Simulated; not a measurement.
# O5Li5Bi, r2SCAN with spin-orbit coupling: a self-consistent calculation at fixed positions

Program: an electronic-structure code (development build), plane waves with its own PAW datasets. The cell matches entry 1530020 of the Crystallography Open Database, at 1.035 times its volume per atom.

## Input

Lengths are in Å, energies in eV and positions fractional. Keys for the starting density, mixing and convergence are left out.

```yaml
crystal:
  lattice:
    - [0.0, 4.196093, 0.0]
    - [5.039763, -2.098047, 0.0]
    - [2.005121, 0.0, -5.665413]
  atoms:
    - { symbol: O, position: [0.501, 0.002, 0.929] }
    - { symbol: O, position: [0.833, 0.666, 0.307] }
    - { symbol: Li, position: [0.287, 0.574, 0.337] }
    - { symbol: Bi, position: [0.0, 0.0, 0.0] }
    - { symbol: Li, position: [0.717, 0.434, 0.655] }
    - { symbol: O, position: [0.154, 0.308, 0.664] }
    - { symbol: Li, position: [0.989, 0.978, 0.457] }
    - { symbol: Li, position: [0.67, 0.34, 0.148] }
    - { symbol: O, position: [0.849, 0.698, 0.809] }
    - { symbol: O, position: [0.139, 0.278, 0.162] }
    - { symbol: Li, position: [0.293, 0.586, 0.862] }
kpoints:
  mp_grid: { grid: [5, 4, 3], shift: [0.0, 0.0, 0.5] }
magnetization:
  noncollinear: true
  spin_orbit: true
scf:
  occupations: { method: cold, width: 0.0196 }
hamiltonian:
  pseudopotentials: { kind: paw_fr }
  xc: r2scan
basis:
  ecutwfc: 500
```

## Result

- Free energy: -16250.8226 eV per cell, -1477.3475 eV per atom (its zero depends on the PAW datasets)
- Energy extrapolated to zero smearing: -16250.8226 eV per cell
- Valence electrons: 60
- k-points at the start of the run: 31
- Spin: spinor wavefunctions, with every site's spin moment under 0.01 μB

Electrons near each atom are the smooth valence density's integral over a sphere (radii in Å: O 0.95, Li 1.40, Bi 1.40). The spheres may overlap, only waves up to 11 Å⁻¹ are summed, and the values aren't ionic charges.

| Atom | Electrons |
|---|---|
| O 1 | 5.70 |
| O 2 | 5.72 |
| Li 3 | 3.14 |
| Bi 4 | 13.30 |
| Li 5 | 3.47 |
| O 6 | 5.68 |
| Li 7 | 3.27 |
| Li 8 | 3.00 |
| O 9 | 5.68 |
| O 10 | 5.80 |
| Li 11 | 3.32 |

Long-wave Fourier components of the smooth valence density, as the integral over the cell of the density times exp(-iG·r), in electrons:

| h k l | d, Å | Re | Im |
|---|---|---|---|
| 0 0 1 | 5.665 | 15.3 | 1.87 |
| 0 1 0 | 4.751 | 3.73 | -0.97 |
| 0 1 1 | 4.443 | 13.2 | 0.66 |
| 1 0 0 | 3.838 | 16.1 | 0.50 |
| 1 -1 0 | 3.838 | 16.1 | -0.50 |
| 1 0 1 | 3.397 | 2.40 | -2.53 |
| 1 -1 -1 | 3.397 | 2.40 | 2.53 |
| 0 1 -1 | 3.158 | 12.6 | -1.74 |
| 1 0 -1 | 2.996 | 1.58 | 1.77 |
| 1 -1 1 | 2.996 | 1.58 | -1.77 |
| 0 1 2 | 2.895 | 0.60 | 1.70 |
| 0 0 2 | 2.833 | -1.37 | 2.22 |
| 1 1 1 | 2.578 | 1.43 | -2.59 |
| 1 -2 -1 | 2.578 | 1.43 | 2.59 |

This state isn't known to be the ground state.
